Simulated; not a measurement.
# InNSc3, r2SCAN: a self-consistent calculation at fixed positions

Program: an electronic-structure code (development build), plane waves with its own PAW datasets. The cell is strained, with displaced atoms. It was generated, and needn't be a real material.

## Input

Lengths are in Å, energies in eV and positions fractional. Keys for the starting density, mixing and convergence are left out.

```yaml
crystal:
  lattice:
    - [4.533838, -0.005354, 0.005058]
    - [-0.005354, 4.472162, 0.001194]
    - [0.005058, 0.001194, 4.511614]
  atoms:
    - { symbol: In, position: [0.049728, 0.006414, 0.032332] }
    - { symbol: "N", position: [0.53872, 0.528513, 0.501919] }
    - { symbol: Sc, position: [0.515185, 0.521547, 0.076616] }
    - { symbol: Sc, position: [0.039795, 0.489616, 0.523833] }
    - { symbol: Sc, position: [0.535735, 0.022371, 0.560414] }
kpoints:
  mp_grid: { grid: [4, 4, 4], shift: [0.5, 0.0, 0.0] }
magnetization:
  spin_polarized: false
scf:
  occupations: { method: gaussian, width: 0.032 }
  lower_state_search: "off"
hamiltonian:
  pseudopotentials: { kind: paw }
  xc: r2scan
basis:
  ecutwfc: 500
```

## Result

- Free energy: -12424.1187 eV per cell, -2484.8237 eV per atom (its zero depends on the PAW datasets)
- Energy extrapolated to zero smearing: -12424.1173 eV per cell
- Valence electrons: 51
- k-points at the start of the run: 32
- Spin: not polarised

Electrons near each atom are the smooth valence density's integral over a sphere (radii in Å: In 1.40, N 1.02, Sc 1.40). The spheres may overlap, only waves up to 11 Å⁻¹ are summed, and the values aren't ionic charges.

| Atom | Electrons |
|---|---|
| In 1 | 11.66 |
| N 2 | 4.99 |
| Sc 3 | 9.87 |
| Sc 4 | 9.61 |
| Sc 5 | 9.62 |

Long-wave Fourier components of the smooth valence density, as the integral over the cell of the density times exp(-iG·r), in electrons:

| h k l | d, Å | Re | Im |
|---|---|---|---|
| 1 0 0 | 4.534 | -2.88 | -1.51 |
| 0 0 1 | 4.512 | -2.97 | -1.54 |
| 0 1 0 | 4.472 | -2.43 | -0.23 |
| 1 0 1 | 3.202 | 4.32 | -2.40 |
| 1 0 -1 | 3.194 | 5.33 | -2.57 |
| 1 -1 0 | 3.188 | 5.11 | 0.48 |
| 1 1 0 | 3.180 | 4.62 | -2.21 |
| 0 1 1 | 3.177 | 6.78 | 3.96 |
| 0 1 -1 | 3.175 | 5.28 | -1.75 |
| 1 -1 1 | 2.605 | 17.6 | -10.1 |
| 1 -1 -1 | 2.602 | 19.0 | 3.19 |
| 1 1 1 | 2.602 | 16.2 | -11.3 |
| 1 1 -1 | 2.597 | 20.0 | 1.54 |
| 2 0 0 | 2.267 | 20.0 | -9.76 |

This state isn't known to be the ground state.
